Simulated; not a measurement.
# Hg2CuCl, PBE: a self-consistent calculation at fixed positions

Program: an electronic-structure code (development build), plane waves with its own PAW datasets. The cell is a known structure type with other elements put in, then strained and with its atoms displaced. It was generated, and needn't be a real material.

## Input

Lengths are in Å, energies in eV and positions fractional. Keys for the starting density, mixing and convergence are left out.

```yaml
crystal:
  lattice:
    - [-0.004328, 3.56962, 3.487288]
    - [3.569953, 0.000644, 3.482315]
    - [3.586488, 3.581182, -0.01589]
  atoms:
    - { symbol: Hg, position: [0.979675, 0.972468, 0.043122] }
    - { symbol: Hg, position: [0.780439, 0.765941, 0.69583] }
    - { symbol: Cu, position: [0.525178, 0.510833, 0.50391] }
    - { symbol: Cl, position: [0.203045, 0.222981, 0.221774] }
kpoints:
  mp_grid: { grid: [5, 5, 5], shift: [0.0, 0.0, 0.5] }
magnetization:
  spin_polarized: false
scf:
  occupations: { method: fermi_dirac }
  lower_state_search: "off"
hamiltonian:
  pseudopotentials: { kind: paw }
  xc: pbe
basis:
  ecutwfc: 420
```

## Result

- Free energy: -35330.4022 eV per cell, -8832.6005 eV per atom (its zero depends on the PAW datasets)
- Energy extrapolated to zero smearing: -35330.3843 eV per cell
- Valence electrons: 66
- k-points at the start of the run: 63
- Spin: not polarised

Electrons near each atom are the smooth valence density's integral over a sphere (radii in Å: Hg 1.40, Cu 1.40, Cl 1.28). The spheres may overlap, only waves up to 11 Å⁻¹ are summed, and the values aren't ionic charges.

| Atom | Electrons |
|---|---|
| Hg 1 | 18.56 |
| Hg 2 | 18.55 |
| Cu 3 | 17.96 |
| Cl 4 | 6.16 |

Long-wave Fourier components of the smooth valence density, as its integral over the cell times exp(-iG·r), in electrons:

| h k l | d, Å | Re | Im |
|---|---|---|---|
| 0 0 1 | 4.115 | -5.71 | 5.98 |
| 1 0 0 | 4.097 | 3.47 | 14.9 |
| 1 1 1 | 4.090 | -2.52 | -6.82 |
| 0 1 0 | 4.089 | 1.23 | 14.2 |
| 0 1 1 | 3.580 | 11.8 | -7.68 |
| 1 0 1 | 3.575 | 11.5 | -8.93 |
| 1 1 0 | 3.493 | 11.2 | 2.80 |
| 1 1 2 | 2.534 | 34.8 | -0.22 |
| 1 -1 0 | 2.526 | 37.1 | -2.32 |
| 1 0 -1 | 2.507 | 34.5 | -2.71 |
| 0 1 -1 | 2.502 | 34.8 | -0.55 |
| 2 1 1 | 2.494 | 34.3 | -3.05 |
| 1 2 1 | 2.493 | 35.0 | -0.73 |
| 0 1 2 | 2.160 | -0.02 | -7.47 |

This state isn't known to be the ground state.
